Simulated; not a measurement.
# Ru2Ga3, r2SCAN: a self-consistent calculation at fixed positions

Program: an electronic-structure code (development build), plane waves with its own PAW datasets. The system is an isolated atom, molecule or cluster in a periodic box.

## Input

Lengths are in Å, energies in eV and positions fractional. Keys for the starting density, mixing and convergence are left out.

```yaml
crystal:
  lattice:
    - [10.33381, 0.0, 0.0]
    - [0.0, 10.000046, 0.0]
    - [0.0, 0.0, 11.811668]
  atoms:
    - { symbol: Ru, position: [0.498960726, 0.446204683, 0.559211957], spin: 2 }
    - { symbol: Ga, position: [0.563156592, 0.374697536, 0.377158528] }
    - { symbol: Ru, position: [0.45397842, 0.543556227, 0.317228074], spin: 2 }
    - { symbol: Ga, position: [0.362595464, 0.625302464, 0.504645175] }
    - { symbol: Ga, position: [0.637404536, 0.561827013, 0.682771926] }
kpoints:
  mp_grid: { grid: [1, 1, 1], shift: [0.0, 0.0, 0.0] }
magnetization:
  spin_polarized: true
scf:
  occupations: { method: gaussian, width: 0.0722 }
hamiltonian:
  pseudopotentials: { kind: paw }
  xc: r2scan
basis:
  ecutwfc: 500
```

## Result

- Free energy: -23141.7229 eV per cell, -4628.3446 eV per atom (its zero depends on the PAW datasets)
- Energy extrapolated to zero smearing: -23141.7229 eV per cell
- Valence electrons: 71
- k-points at the start of the run: 1
- Spin: collinear
- Total spin moment of the cell: about 3.0 μB

Electrons near each atom are the smooth valence density's integral over a sphere (radii in Å: Ru 1.40, Ga 1.40). The spheres may overlap, only waves up to 11 Å⁻¹ are summed, and the values aren't ionic charges. The spin moments are the program's own, from other spheres that don't overlap.

| Atom | Electrons | Spin moment, μB |
|---|---|---|
| Ru 1 | 15.10 | 0.91 |
| Ga 2 | 12.34 | -0.06 |
| Ru 3 | 14.98 | 1.44 |
| Ga 4 | 11.92 | -0.08 |
| Ga 5 | 11.77 | 0.04 |

Long-wave Fourier components of the smooth valence density, as its integral over the cell times exp(-iG·r), in electrons:

| h k l | d, Å | Re | Im |
|---|---|---|---|
| 0 0 1 | 11.812 | -47.6 | -5.36 |
| 1 0 0 | 10.334 | -57.7 | 0.39 |
| 0 1 0 | 10.000 | -58.2 | 3.71 |
| 1 0 1 | 7.777 | 30.1 | 11.8 |
| 1 0 -1 | 7.777 | 47.4 | -3.99 |
| 0 1 1 | 7.632 | 33.0 | 1.97 |
| 0 1 -1 | 7.632 | 43.1 | -4.71 |
| 1 1 0 | 7.186 | 55.1 | -0.74 |
| 1 -1 0 | 7.186 | 40.4 | -1.71 |
| 1 1 1 | 6.139 | -27.5 | -15.8 |
| 1 1 -1 | 6.139 | -50.7 | 7.80 |
| 1 -1 1 | 6.139 | -18.5 | -0.17 |
| 1 -1 -1 | 6.139 | -29.2 | -0.88 |
| 0 0 2 | 5.906 | 5.45 | 3.36 |

A later search on this cell and these settings reached a state 4.2 meV per atom lower, so the state above isn't the ground state.
